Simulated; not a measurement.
# ScIrAu4Ga4, PBE: a self-consistent calculation at fixed positions

Program: an electronic-structure code (development build), plane waves with its own PAW datasets. The cell is a stack of two films. It was generated, and needn't be a real material.

## Input

Lengths are in Å, energies in eV and positions fractional. Keys for the starting density, mixing and convergence are left out.

```yaml
crystal:
  lattice:
    - [3.375652, -0.016837, 0.004344]
    - [0.016837, -3.366044, -0.01951]
    - [0.021516, 0.096631, 16.498612]
  atoms:
    - { symbol: Sc, position: [0.556698, 0.37371, 0.068424] }
    - { symbol: Ir, position: [0.093524, 0.81082, 0.144465] }
    - { symbol: Au, position: [0.451777, 0.971185, 0.267719] }
    - { symbol: Au, position: [0.524999, 0.908978, 0.450603] }
    - { symbol: Au, position: [0.477095, 0.862735, 0.640872] }
    - { symbol: Au, position: [0.554, 0.911343, 0.846071] }
    - { symbol: Ga, position: [0.991029, 0.405025, 0.368503] }
    - { symbol: Ga, position: [0.045897, 0.495082, 0.533657] }
    - { symbol: Ga, position: [0.956861, 0.403044, 0.755378] }
    - { symbol: Ga, position: [0.04133, 0.42282, 0.950204] }
kpoints:
  mp_grid: { grid: [5, 5, 2], shift: [0.5, 0.5, 0.5] }
magnetization:
  spin_polarized: true
scf:
  occupations: { method: fermi_dirac, width: 0.0196 }
hamiltonian:
  pseudopotentials: { kind: paw }
  xc: pbe
basis:
  ecutwfc: 420
```

## Result

- Free energy: -81800.1481 eV per cell, -8180.0148 eV per atom (its zero depends on the PAW datasets)
- Energy extrapolated to zero smearing: -81800.1447 eV per cell
- Valence electrons: 156
- k-points at the start of the run: 25
- Spin: collinear, with every site's spin moment under 0.01 μB

Electrons near each atom are the smooth valence density's integral over a sphere (radii in Å: Sc 1.40, Ir 1.40, Au 1.40, Ga 1.40). The spheres may overlap, only waves up to 11 Å⁻¹ are summed, and the values aren't ionic charges.

| Atom | Electrons |
|---|---|
| Sc 1 | 9.93 |
| Ir 2 | 16.01 |
| Au 3 | 17.90 |
| Au 4 | 18.01 |
| Au 5 | 17.73 |
| Au 6 | 17.82 |
| Ga 7 | 11.98 |
| Ga 8 | 12.03 |
| Ga 9 | 11.84 |
| Ga 10 | 11.93 |

Long-wave Fourier components of the smooth valence density, as its integral over the cell times exp(-iG·r), in electrons:

| h k l | d, Å | Re | Im |
|---|---|---|---|
| 0 0 1 | 16.498 | -9.60 | -2.06 |
| 0 0 2 | 8.249 | -2.09 | 5.61 |
| 0 0 3 | 5.499 | -11.0 | -3.15 |
| 0 0 4 | 4.124 | -8.59 | 0.51 |
| 1 0 0 | 3.376 | -9.78 | -5.26 |
| 0 1 0 | 3.366 | 7.97 | 15.5 |
| 1 0 1 | 3.309 | -1.93 | -0.72 |
| 0 1 -1 | 3.305 | -6.40 | 0.34 |
| 1 0 -1 | 3.305 | 17.8 | 1.81 |
| 0 0 5 | 3.300 | -5.30 | -8.13 |
| 0 1 1 | 3.290 | -5.91 | -15.9 |
| 0 1 -2 | 3.129 | -31.9 | -5.42 |
| 1 0 2 | 3.127 | -2.40 | -0.79 |
| 1 0 -2 | 3.121 | 17.7 | 0.76 |

This state isn't known to be the ground state.
